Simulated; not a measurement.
# Ge2Pt8Cd2Li4, a composed functional: a self-consistent calculation at fixed positions

Program: an electronic-structure code (development build), plane waves with its own PAW datasets. The cell is a known structure type with other elements put in, at an estimated volume. It was generated, and needn't be a real material.

## Input

Lengths are in Å, energies in eV and positions fractional. Keys for the starting density, mixing and convergence are left out.

```yaml
crystal:
  lattice:
    - [7.361128, 0.0, 0.0]
    - [0.0, 6.064062, 0.0]
    - [0.0, 0.0, 5.687136]
  atoms:
    - { symbol: Ge, position: [0.5, 0.187, 0.001] }
    - { symbol: Ge, position: [0.0, 0.813, 0.501] }
    - { symbol: Pt, position: [0.5, 0.194, 0.38] }
    - { symbol: Pt, position: [0.0, 0.806, 0.88] }
    - { symbol: Pt, position: [0.286, 0.34, 0.893] }
    - { symbol: Pt, position: [0.214, 0.66, 0.393] }
    - { symbol: Pt, position: [0.714, 0.34, 0.893] }
    - { symbol: Pt, position: [0.786, 0.66, 0.393] }
    - { symbol: Cd, position: [0.0, 0.179, 0.0] }
    - { symbol: Cd, position: [0.5, 0.821, 0.5] }
    - { symbol: Li, position: [0.259, 0.333, 0.51] }
    - { symbol: Li, position: [0.241, 0.667, 0.01] }
    - { symbol: Li, position: [0.741, 0.333, 0.51] }
    - { symbol: Li, position: [0.759, 0.667, 0.01] }
    - { symbol: Pt, position: [0.0, 0.16, 0.441] }
    - { symbol: Pt, position: [0.5, 0.84, 0.941] }
kpoints:
  mp_grid: { grid: [3, 3, 3], shift: [0.5, 0.5, 0.0] }
magnetization:
  spin_polarized: false
scf:
  occupations: { method: fermi_dirac }
  lower_state_search: "off"
hamiltonian:
  pseudopotentials: { kind: paw }
  xc:
    exchange: { pbe: { weight: 1.0, kappa: 0.472, mu: 0.1187 } }
    correlation: pbe
basis:
  ecutwfc: 420
```

## Result

- Free energy: -124444.3132 eV per cell, -7777.7696 eV per atom (its zero depends on the PAW datasets)
- Energy extrapolated to zero smearing: -124444.2384 eV per cell
- Valence electrons: 224
- k-points at the start of the run: 8
- Spin: not polarised

Electrons near each atom are the smooth valence density's integral over a sphere (radii in Å: Ge 1.40, Pt 1.40, Cd 1.40, Li 1.40). The spheres may overlap, only waves up to 11 Å⁻¹ are summed, and the values aren't ionic charges.

| Atom | Electrons |
|---|---|
| Ge 1 | 16.32 |
| Ge 2 | 16.32 |
| Pt 3 | 17.35 |
| Pt 4 | 17.35 |
| Pt 5 | 17.62 |
| Pt 6 | 17.62 |
| Pt 7 | 17.62 |
| Pt 8 | 17.62 |
| Cd 9 | 19.39 |
| Cd 10 | 19.39 |
| Li 11 | 4.76 |
| Li 12 | 4.76 |
| Li 13 | 4.76 |
| Li 14 | 4.76 |
| Pt 15 | 17.22 |
| Pt 16 | 17.22 |

Long-wave Fourier components of the smooth valence density, as its integral over the cell times exp(-iG·r), in electrons:

| h k l | d, Å | Re | Im |
|---|---|---|---|
| 0 1 0 | 6.064 | 14.0 | 0.00 |
| 1 1 0 | 4.680 | 0.00 | 5.82 |
| 1 -1 0 | 4.680 | 0.00 | -5.82 |
| 1 0 1 | 4.500 | -5.56 | 1.32 |
| 1 0 -1 | 4.500 | -5.56 | -1.32 |
| 0 1 1 | 4.148 | 3.08 | -37.6 |
| 0 1 -1 | 4.148 | -3.08 | -37.6 |
| 2 0 0 | 3.681 | 48.1 | 0.00 |
| 1 1 1 | 3.614 | 2.97 | 4.95 |
| 1 1 -1 | 3.614 | 2.97 | -4.95 |
| 1 -1 1 | 3.614 | 2.97 | 4.95 |
| 1 -1 -1 | 3.614 | 2.97 | -4.95 |
| 2 1 0 | 3.146 | 65.2 | 0.00 |
| 2 -1 0 | 3.146 | 65.2 | 0.00 |

This state isn't known to be the ground state.
